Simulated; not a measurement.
# ReK2Br6, PBEsol: a self-consistent calculation at fixed positions

Program: an electronic-structure code (development build), plane waves with its own PAW datasets. The cell is a known structure type with other elements put in, then strained and with its atoms displaced. It was generated, and needn't be a real material.

## Input

Lengths are in Å, energies in eV and positions fractional. Keys for the starting density, mixing and convergence are left out.

```yaml
crystal:
  lattice:
    - [0.02585, 5.457357, 5.365478]
    - [4.934171, 0.214205, 5.177124]
    - [4.918385, 5.253217, 0.229991]
  atoms:
    - { symbol: Re, position: [0.989485, 0.997469, 0.99817] }
    - { symbol: K, position: [0.242115, 0.26352, 0.24203] }
    - { symbol: K, position: [0.740593, 0.743679, 0.754624] }
    - { symbol: Br, position: [0.774162, 0.222833, 0.247285] }
    - { symbol: Br, position: [0.229985, 0.77304, 0.243799] }
    - { symbol: Br, position: [0.226105, 0.76377, 0.766164] }
    - { symbol: Br, position: [0.768036, 0.232686, 0.762325] }
    - { symbol: Br, position: [0.239719, 0.25334, 0.765339] }
    - { symbol: Br, position: [0.76906, 0.769513, 0.233074] }
kpoints:
  mp_grid: { grid: [3, 3, 3], shift: [0.0, 0.5, 0.0] }
magnetization:
  spin_polarized: false
scf:
  occupations: { method: fermi_dirac, width: 0.1448 }
  lower_state_search: "off"
hamiltonian:
  pseudopotentials: { kind: paw }
  xc: pbesol
basis:
  ecutwfc: 420
```

## Result

- Free energy: -30195.6013 eV per cell, -3355.0668 eV per atom (its zero depends on the PAW datasets)
- Energy extrapolated to zero smearing: -30195.3574 eV per cell
- Valence electrons: 75
- k-points at the start of the run: 14
- Spin: not polarised

Electrons near each atom are the smooth valence density's integral over a sphere (radii in Å: Re 1.40, K 1.40, Br 1.40). The spheres may overlap, only waves up to 11 Å⁻¹ are summed, and the values aren't ionic charges.

| Atom | Electrons |
|---|---|
| Re 1 | 13.97 |
| K 2 | 7.79 |
| K 3 | 7.79 |
| Br 4 | 6.23 |
| Br 5 | 6.11 |
| Br 6 | 6.27 |
| Br 7 | 6.19 |
| Br 8 | 6.09 |
| Br 9 | 6.26 |

Long-wave Fourier components of the smooth valence density, as the integral over the cell of the density times exp(-iG·r), in electrons:

| h k l | d, Å | Re | Im |
|---|---|---|---|
| 1 1 1 | 6.058 | 14.5 | 0.99 |
| 1 0 0 | 6.016 | 16.6 | 0.72 |
| 0 1 0 | 5.746 | 14.9 | 0.17 |
| 0 0 1 | 5.721 | 15.4 | 0.11 |
| 1 0 1 | 5.235 | 8.44 | -0.54 |
| 1 1 0 | 5.144 | 8.37 | 1.87 |
| 0 1 1 | 4.913 | 8.17 | -0.56 |
| 2 1 1 | 3.826 | 13.9 | 3.97 |
| 1 1 2 | 3.585 | 13.5 | 1.68 |
| 1 -1 0 | 3.580 | 14.0 | 1.84 |
| 1 2 1 | 3.567 | 13.6 | 1.88 |
| 1 0 -1 | 3.538 | 13.7 | 1.15 |
| 0 1 -1 | 3.530 | 13.5 | 0.83 |
| 2 1 2 | 3.208 | 7.13 | 1.58 |

This state isn't known to be the ground state.
